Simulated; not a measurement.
# Re2Ga2Si2, r2SCAN: a self-consistent calculation at fixed positions

Program: an electronic-structure code (development build), plane waves with its own PAW datasets. The cell matches entry 4345680 of the Crystallography Open Database, at 0.972 times its volume per atom.

## Input

Lengths are in Å, energies in eV and positions fractional. Keys for the starting density, mixing and convergence are left out.

```yaml
crystal:
  lattice:
    - [3.164061, 0.0, 0.0]
    - [0.0, 3.164061, 0.0]
    - [0.0, 0.0, 7.978006]
  atoms:
    - { symbol: Re, position: [0.75, 0.75, 0.73063] }
    - { symbol: Re, position: [0.25, 0.25, 0.26937] }
    - { symbol: Ga, position: [0.25, 0.25, 0.9146] }
    - { symbol: Ga, position: [0.75, 0.75, 0.0854] }
    - { symbol: Si, position: [0.75, 0.75, 0.4152] }
    - { symbol: Si, position: [0.25, 0.25, 0.5848] }
kpoints:
  mp_grid: { grid: [6, 6, 3], shift: [0.5, 0.5, 0.0] }
magnetization:
  spin_polarized: false
scf:
  occupations: { method: fermi_dirac }
  lower_state_search: "off"
hamiltonian:
  pseudopotentials: { kind: paw }
  xc: r2scan
basis:
  ecutwfc: 500
```

## Result

- Free energy: -30622.2451 eV per cell, -5103.7075 eV per atom (its zero depends on the PAW datasets)
- Energy extrapolated to zero smearing: -30622.2443 eV per cell
- Valence electrons: 64
- k-points at the start of the run: 12
- Spin: not polarised

Electrons near each atom are the smooth valence density's integral over a sphere (radii in Å: Re 1.40, Ga 1.40, Si 1.40). The spheres may overlap, only waves up to 11 Å⁻¹ are summed, and the values aren't ionic charges.

| Atom | Electrons |
|---|---|
| Re 1 | 14.02 |
| Re 2 | 14.02 |
| Ga 3 | 12.56 |
| Ga 4 | 12.56 |
| Si 5 | 4.06 |
| Si 6 | 4.06 |

Long-wave Fourier components of the smooth valence density, as its integral over the cell times exp(-iG·r), in electrons:

| h k l | d, Å | Re | Im |
|---|---|---|---|
| 0 0 1 | 7.978 | 11.9 | 0.00 |
| 0 0 2 | 3.989 | -8.67 | 0.00 |
| 0 1 1 | 2.941 | -5.90 | 0.00 |
| 0 1 -1 | 2.941 | 5.90 | 0.00 |
| 1 0 1 | 2.941 | -5.90 | 0.00 |
| 1 0 -1 | 2.941 | 5.90 | 0.00 |
| 0 0 3 | 2.659 | 4.60 | 0.00 |
| 0 1 2 | 2.479 | 16.5 | 0.00 |
| 0 1 -2 | 2.479 | -16.5 | 0.00 |
| 1 0 2 | 2.479 | 16.5 | 0.00 |
| 1 0 -2 | 2.479 | -16.5 | 0.00 |
| 1 1 0 | 2.237 | -26.7 | 0.00 |
| 1 -1 0 | 2.237 | 26.7 | 0.00 |
| 1 1 1 | 2.154 | -11.0 | 0.00 |

This state isn't known to be the ground state.
